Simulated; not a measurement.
# Sr2F12Pb2, RPBE: a self-consistent calculation at fixed positions

Program: an electronic-structure code (development build), plane waves with its own PAW datasets. The cell is strained, with displaced atoms. It was generated, and needn't be a real material.

## Input

Lengths are in Å, energies in eV and positions fractional. Keys for the starting density, mixing and convergence are left out.

```yaml
crystal:
  lattice:
    - [5.165812, 0.035415, -0.063542]
    - [0.035415, 5.257192, 0.024356]
    - [-0.109278, 0.041887, 8.920623]
  atoms:
    - { symbol: Sr, position: [0.000464, 0.985592, 0.99794] }
    - { symbol: Sr, position: [0.9902, 0.995737, 0.495695] }
    - { symbol: F, position: [0.183882, 0.188253, 0.242345] }
    - { symbol: F, position: [0.787067, 0.153952, 0.741515] }
    - { symbol: F, position: [0.778302, 0.773123, 0.262933] }
    - { symbol: F, position: [0.198983, 0.806653, 0.748657] }
    - { symbol: F, position: [0.777801, 0.787256, 0.733666] }
    - { symbol: F, position: [0.218265, 0.832281, 0.25422] }
    - { symbol: F, position: [0.18955, 0.188242, 0.751451] }
    - { symbol: F, position: [0.821455, 0.2015, 0.263809] }
    - { symbol: F, position: [0.989617, 0.507884, 0.504767] }
    - { symbol: F, position: [0.517228, 0.008772, 0.988897] }
    - { symbol: F, position: [0.516499, 0.512945, 0.995729] }
    - { symbol: F, position: [0.528574, 0.51075, 0.493056] }
    - { symbol: Pb, position: [0.495826, 0.514216, 0.256053] }
    - { symbol: Pb, position: [0.512095, 0.501171, 0.753931] }
kpoints:
  mp_grid: { grid: [4, 4, 2], shift: [0.0, 0.0, 0.5] }
magnetization:
  spin_polarized: false
scf:
  occupations: { method: fermi_dirac }
  lower_state_search: "off"
hamiltonian:
  pseudopotentials: { kind: paw }
  xc: rpbe
basis:
  ecutwfc: 420
```

## Result

- Free energy: -40671.2067 eV per cell, -2541.9504 eV per atom (its zero depends on the PAW datasets)
- Energy extrapolated to zero smearing: -40671.1240 eV per cell
- Valence electrons: 132
- k-points at the start of the run: 16
- Spin: not polarised

Electrons near each atom are the smooth valence density's integral over a sphere (radii in Å: Sr 1.40, F 0.96, Pb 1.40). The spheres may overlap, only waves up to 11 Å⁻¹ are summed, and the values aren't ionic charges.

| Atom | Electrons |
|---|---|
| Sr 1 | 7.95 |
| Sr 2 | 7.98 |
| F 3 | 6.64 |
| F 4 | 6.66 |
| F 5 | 6.73 |
| F 6 | 6.66 |
| F 7 | 6.70 |
| F 8 | 6.68 |
| F 9 | 6.63 |
| F 10 | 6.66 |
| F 11 | 6.65 |
| F 12 | 6.67 |
| F 13 | 6.69 |
| F 14 | 6.70 |
| Pb 15 | 11.95 |
| Pb 16 | 11.85 |

Long-wave Fourier components of the smooth valence density, as its integral over the cell times exp(-iG·r), in electrons:

| h k l | d, Å | Re | Im |
|---|---|---|---|
| 0 0 1 | 8.918 | -2.27 | 0.50 |
| 0 1 0 | 5.257 | -1.47 | 3.70 |
| 1 0 0 | 5.164 | -4.92 | 4.39 |
| 0 1 1 | 4.548 | 12.5 | 0.48 |
| 1 0 -1 | 4.518 | -12.0 | -1.72 |
| 0 1 -1 | 4.510 | 13.0 | -2.65 |
| 0 0 2 | 4.459 | -31.7 | 3.04 |
| 1 0 1 | 4.422 | -14.9 | -3.65 |
| 1 1 0 | 3.709 | 32.1 | -6.81 |
| 1 -1 0 | 3.659 | 34.7 | 0.06 |
| 1 1 -1 | 3.438 | 4.81 | 1.55 |
| 1 0 -2 | 3.417 | 2.99 | 4.91 |
| 0 1 2 | 3.417 | -0.82 | -0.58 |
| 1 -1 -1 | 3.414 | -0.79 | 0.87 |

This state isn't known to be the ground state.
